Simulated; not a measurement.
# S4Ge4, PBE0: a self-consistent calculation at fixed positions

Program: an electronic-structure code (development build), plane waves with its own PAW datasets. The cell matches entry 8104282 of the Crystallography Open Database, at 1.040 times its volume per atom.

## Input

Lengths are in Å, energies in eV and positions fractional. Keys for the starting density, mixing and convergence are left out.

```yaml
crystal:
  lattice:
    - [10.620495, 0.0, 0.0]
    - [0.0, 3.694526, 0.0]
    - [0.0, 0.0, 4.356217]
  atoms:
    - { symbol: S, position: [0.8495, 0.25, 0.5023] }
    - { symbol: S, position: [0.6505, 0.75, 0.0023] }
    - { symbol: S, position: [0.3495, 0.25, 0.9977] }
    - { symbol: S, position: [0.1505, 0.75, 0.4977] }
    - { symbol: Ge, position: [0.1221, 0.25, 0.1277] }
    - { symbol: Ge, position: [0.3779, 0.75, 0.6277] }
    - { symbol: Ge, position: [0.6221, 0.25, 0.3723] }
    - { symbol: Ge, position: [0.8779, 0.75, 0.8723] }
kpoints:
  mp_grid: { grid: [1, 4, 3], shift: [0, 0, 0] }
magnetization:
  spin_polarized: false
scf:
  occupations: { method: fermi_dirac }
hamiltonian:
  pseudopotentials: { kind: paw }
  xc: pbe0
basis:
  ecutwfc: 420
```

## Result

The hybrid ran on the mesh above. Its free energy and density were then corrected to a 2×5×4 mesh, by adding the change that a PBE run showed between the two meshes.

- Free energy: -20796.1101 eV per cell, -2599.5138 eV per atom (its zero depends on the PAW datasets)
- Valence electrons: 80
- k-points at the start of the run: 6
- Spin: not polarised

Electrons near each atom are the smooth valence density's integral over a sphere (radii in Å: S 1.32, Ge 1.40). The spheres may overlap, only waves up to 11 Å⁻¹ are summed, and the values aren't ionic charges.

| Atom | Electrons |
|---|---|
| S 1 | 5.34 |
| S 2 | 5.34 |
| S 3 | 5.34 |
| S 4 | 5.34 |
| Ge 5 | 12.61 |
| Ge 6 | 12.61 |
| Ge 7 | 12.61 |
| Ge 8 | 12.61 |

Long-wave Fourier components of the smooth valence density, as its integral over the cell times exp(-iG·r), in electrons:

| h k l | d, Å | Re | Im |
|---|---|---|---|
| 2 0 0 | 5.310 | -3.92 | 0.00 |
| 1 0 1 | 4.030 | 13.2 | 0.00 |
| 1 0 -1 | 4.030 | 13.2 | 0.00 |
| 2 0 1 | 3.368 | -29.2 | 0.00 |
| 2 0 -1 | 3.368 | 29.2 | 0.00 |
| 2 1 0 | 3.033 | -28.4 | 0.00 |
| 2 -1 0 | 3.033 | 28.4 | 0.00 |
| 0 1 1 | 2.818 | -26.3 | 0.00 |
| 0 1 -1 | 2.818 | 26.3 | 0.00 |
| 3 0 1 | 2.747 | -8.24 | 0.00 |
| 3 0 -1 | 2.747 | -8.24 | 0.00 |
| 1 1 1 | 2.723 | -24.7 | 0.00 |
| 1 1 -1 | 2.723 | -24.7 | 0.00 |
| 1 -1 1 | 2.723 | 24.7 | 0.00 |

This state isn't known to be the ground state.
